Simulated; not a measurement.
# Sm2Cu10, r2SCAN: a self-consistent calculation at fixed positions

Program: an electronic-structure code (development build), plane waves with its own PAW datasets. The cell matches entry 1524505 of the Crystallography Open Database, at 1.035 times its volume per atom.

## Input

Lengths are in Å, energies in eV and positions fractional. Keys for the starting density, mixing and convergence are left out.

```yaml
crystal:
  lattice:
    - [5.13209551, 0.0, 0.0]
    - [-5.13209551, 8.88904431, 0.0]
    - [0.0, 0.0, 4.1459321]
  atoms:
    - { symbol: Sm, position: [0.0, 0.0, 0.0], spin: 5.0 }
    - { symbol: Sm, position: [0.0, 0.5, 0.0], spin: 5.0 }
    - { symbol: Cu, position: [0.3333, 0.33335, 0.0], spin: 1.0 }
    - { symbol: Cu, position: [0.3333, 0.83335, 0.0], spin: 1.0 }
    - { symbol: Cu, position: [0.6666, 0.16665, 0.0], spin: 1.0 }
    - { symbol: Cu, position: [0.6666, 0.66665, 0.0], spin: 1.0 }
    - { symbol: Cu, position: [0.5, 0.0, 0.5], spin: 1.0 }
    - { symbol: Cu, position: [0.5, 0.5, 0.5], spin: 1.0 }
    - { symbol: Cu, position: [0.5, 0.25, 0.5], spin: 1.0 }
    - { symbol: Cu, position: [0.5, 0.75, 0.5], spin: 1.0 }
    - { symbol: Cu, position: [0.0, 0.25, 0.5], spin: 1.0 }
    - { symbol: Cu, position: [0.0, 0.75, 0.5], spin: 1.0 }
kpoints:
  mp_grid: { grid: [4, 2, 4], shift: [0.0, 0.0, 0.0] }
magnetization:
  spin_polarized: true
scf:
  occupations: { method: fermi_dirac }
hamiltonian:
  pseudopotentials: { kind: paw }
  xc: r2scan
basis:
  ecutwfc: 500
```

## Result

- Free energy: -82830.2854 eV per cell, -6902.5238 eV per atom (its zero depends on the PAW datasets)
- Energy extrapolated to zero smearing: -82830.1344 eV per cell
- Valence electrons: 222
- k-points at the start of the run: 20 (the crystal's symmetry wasn't imposed)
- Spin: collinear

Electrons near each atom are the smooth valence density's integral over a sphere (radii in Å: Sm 1.40, Cu 1.40). The spheres may overlap, only waves up to 11 Å⁻¹ are summed, and the values aren't ionic charges. The spin moments are the program's own, from other spheres that don't overlap.

| Atom | Electrons | Spin moment, μB |
|---|---|---|
| Sm 1 | 13.72 | 5.58 |
| Sm 2 | 13.72 | 5.58 |
| Cu 3 | 18.68 | 0.01 |
| Cu 4 | 18.68 | 0.01 |
| Cu 5 | 18.68 | 0.01 |
| Cu 6 | 18.68 | 0.01 |
| Cu 7 | 18.71 | 0.04 |
| Cu 8 | 18.71 | 0.04 |
| Cu 9 | 18.71 | 0.05 |
| Cu 10 | 18.71 | 0.05 |
| Cu 11 | 18.71 | 0.05 |
| Cu 12 | 18.71 | 0.05 |

Long-wave Fourier components of the smooth valence density, as its integral over the cell times exp(-iG·r), in electrons:

| h k l | d, Å | Re | Im |
|---|---|---|---|
| 1 0 0 | 4.444 | -43.5 | -0.01 |
| 1 -2 0 | 4.444 | -43.5 | -0.01 |
| 0 2 0 | 4.444 | -43.5 | 0.00 |
| 0 0 1 | 4.146 | -10.3 | 0.00 |
| 1 0 1 | 3.032 | 17.7 | -0.01 |
| 1 0 -1 | 3.032 | 17.6 | -0.01 |
| 1 -2 1 | 3.032 | 17.7 | -0.01 |
| 1 -2 -1 | 3.032 | 17.6 | -0.01 |
| 0 2 1 | 3.032 | 17.7 | 0.00 |
| 0 2 -1 | 3.032 | 17.7 | 0.00 |
| 2 -2 0 | 2.566 | 41.7 | 0.03 |
| 1 2 0 | 2.566 | 41.7 | 0.02 |
| 1 -4 0 | 2.566 | 41.7 | 0.02 |
| 2 0 0 | 2.222 | 61.4 | -0.02 |

This state isn't known to be the ground state. An open f shell has many self-consistent states, and a run often ends in a higher one.
